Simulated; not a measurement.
# LiPt7, PBE: a self-consistent calculation at fixed positions

Program: an electronic-structure code (development build), plane waves with its own PAW datasets. The cell is disordered. It was generated, and needn't be a real material.

## Input

Lengths are in Å, energies in eV and positions fractional. Keys for the starting density, mixing and convergence are left out.

```yaml
crystal:
  lattice:
    - [4.396001, -1.100917, 0.312554]
    - [0.080804, 4.939058, -0.879591]
    - [0.593469, 0.88044, 5.314174]
  atoms:
    - { symbol: Li, position: [0.562143, 0.109463, 0.513593] }
    - { symbol: Pt, position: [0.660398, 0.535988, 0.275415] }
    - { symbol: Pt, position: [0.114884, 0.257545, 0.417391] }
    - { symbol: Pt, position: [0.219347, 0.939372, 0.883401] }
    - { symbol: Pt, position: [0.717481, 0.99735, 0.087447] }
    - { symbol: Pt, position: [0.209083, 0.754671, 0.309698] }
    - { symbol: Pt, position: [0.990464, 0.4388, 0.878836] }
    - { symbol: Pt, position: [0.661749, 0.709178, 0.710754] }
kpoints:
  mp_grid: { grid: [4, 4, 4], shift: [0.5, 0.0, 0.0] }
magnetization:
  spin_polarized: false
scf:
  occupations: { method: fermi_dirac }
  lower_state_search: "off"
hamiltonian:
  pseudopotentials: { kind: paw }
  xc: pbe
basis:
  ecutwfc: 420
```

## Result

- Free energy: -87862.4177 eV per cell, -10982.8022 eV per atom (its zero depends on the PAW datasets)
- Energy extrapolated to zero smearing: -87862.2865 eV per cell
- Valence electrons: 129
- k-points at the start of the run: 32
- Spin: not polarised

Electrons near each atom are the smooth valence density's integral over a sphere (radii in Å: Li 1.40, Pt 1.40). The spheres may overlap, only waves up to 11 Å⁻¹ are summed, and the values aren't ionic charges.

| Atom | Electrons |
|---|---|
| Li 1 | 3.92 |
| Pt 2 | 17.41 |
| Pt 3 | 17.10 |
| Pt 4 | 17.29 |
| Pt 5 | 17.51 |
| Pt 6 | 17.39 |
| Pt 7 | 17.23 |
| Pt 8 | 17.19 |

Long-wave Fourier components of the smooth valence density, as its integral over the cell times exp(-iG·r), in electrons:

| h k l | d, Å | Re | Im |
|---|---|---|---|
| 0 0 1 | 5.369 | 7.83 | -8.94 |
| 0 1 0 | 4.876 | -1.72 | 16.1 |
| 1 0 0 | 4.375 | 10.8 | 2.64 |
| 1 -1 0 | 3.721 | -1.91 | 4.59 |
| 0 1 1 | 3.650 | 9.20 | 6.78 |
| 1 0 1 | 3.642 | 2.71 | 12.4 |
| 0 1 -1 | 3.570 | 15.4 | 2.17 |
| 1 -1 1 | 3.210 | -14.5 | -0.38 |
| 1 0 -1 | 3.187 | 4.78 | 4.02 |
| 1 1 0 | 2.931 | -7.89 | -24.3 |
| 1 -1 -1 | 2.927 | -15.4 | -2.73 |
| 1 1 1 | 2.693 | 9.70 | -10.6 |
| 0 0 2 | 2.684 | -12.2 | 23.7 |
| 1 1 -1 | 2.467 | -8.30 | 20.1 |

This state isn't known to be the ground state.
